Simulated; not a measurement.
# CAlH3, r2SCAN: a self-consistent calculation at fixed positions

Program: an electronic-structure code (development build), plane waves with its own PAW datasets. The system is an isolated atom, molecule or cluster in a periodic box.

## Input

Lengths are in Å, energies in eV and positions fractional. Keys for the starting density, mixing and convergence are left out.

```yaml
crystal:
  lattice:
    - [11.33624, 0.0, 0.0]
    - [0.0, 11.071731, 0.0]
    - [0.0, 0.0, 11.552676]
  atoms:
    - { symbol: C, position: [0.446957513, 0.588452159, 0.406400117], spin: 2.0 }
    - { symbol: Al, position: [0.563257628, 0.524685245, 0.510542034] }
    - { symbol: H, position: [0.38621106, 0.52147646, 0.384053933] }
    - { symbol: H, position: [0.609345855, 0.603694753, 0.615946067] }
    - { symbol: H, position: [0.61378894, 0.396305247, 0.49649353] }
kpoints:
  mp_grid: { grid: [1, 1, 1], shift: [0.0, 0.0, 0.0] }
magnetization:
  spin_polarized: true
scf:
  occupations: { method: fermi_dirac }
hamiltonian:
  pseudopotentials: { kind: paw }
  xc: r2scan
basis:
  ecutwfc: 500
```

## Result

- Free energy: -834.8181 eV per cell, -166.9636 eV per atom (its zero depends on the PAW datasets)
- Energy extrapolated to zero smearing: -834.8181 eV per cell
- Valence electrons: 10
- k-points at the start of the run: 1
- Spin: collinear
- Total spin moment of the cell: about 2.0 μB

Electrons near each atom are the smooth valence density's integral over a sphere (radii in Å: C 1.06, Al 1.40, H 0.66). The spheres may overlap, only waves up to 11 Å⁻¹ are summed, and the values aren't ionic charges. The spin moments are the program's own, from other spheres that don't overlap.

| Atom | Electrons | Spin moment, μB |
|---|---|---|
| C 1 | 3.71 | 0.30 |
| Al 2 | 2.47 | 0.01 |
| H 3 | 0.93 | -0.01 |
| H 4 | 0.69 | 0.00 |
| H 5 | 0.71 | 0.03 |

Long-wave Fourier components of the smooth valence density, as its integral over the cell times exp(-iG·r), in electrons:

| h k l | d, Å | Re | Im |
|---|---|---|---|
| 0 0 1 | 11.553 | -8.27 | -1.94 |
| 1 0 0 | 11.336 | -8.33 | 0.45 |
| 0 1 0 | 11.072 | -8.29 | 2.63 |
| 1 0 1 | 8.091 | 5.27 | 1.26 |
| 1 0 -1 | 8.091 | 8.50 | -2.36 |
| 0 1 1 | 7.994 | 7.55 | -0.26 |
| 0 1 -1 | 7.994 | 6.16 | -3.65 |
| 1 1 0 | 7.921 | 7.57 | -2.63 |
| 1 -1 0 | 7.921 | 6.24 | 2.08 |
| 1 1 1 | 6.533 | -5.67 | -0.10 |
| 1 1 -1 | 6.533 | -7.00 | 4.43 |
| 1 -1 1 | 6.533 | -3.03 | -2.25 |
| 1 -1 -1 | 6.533 | -7.14 | -0.54 |
| 0 0 2 | 5.776 | 4.26 | 2.90 |

This state isn't known to be the ground state.
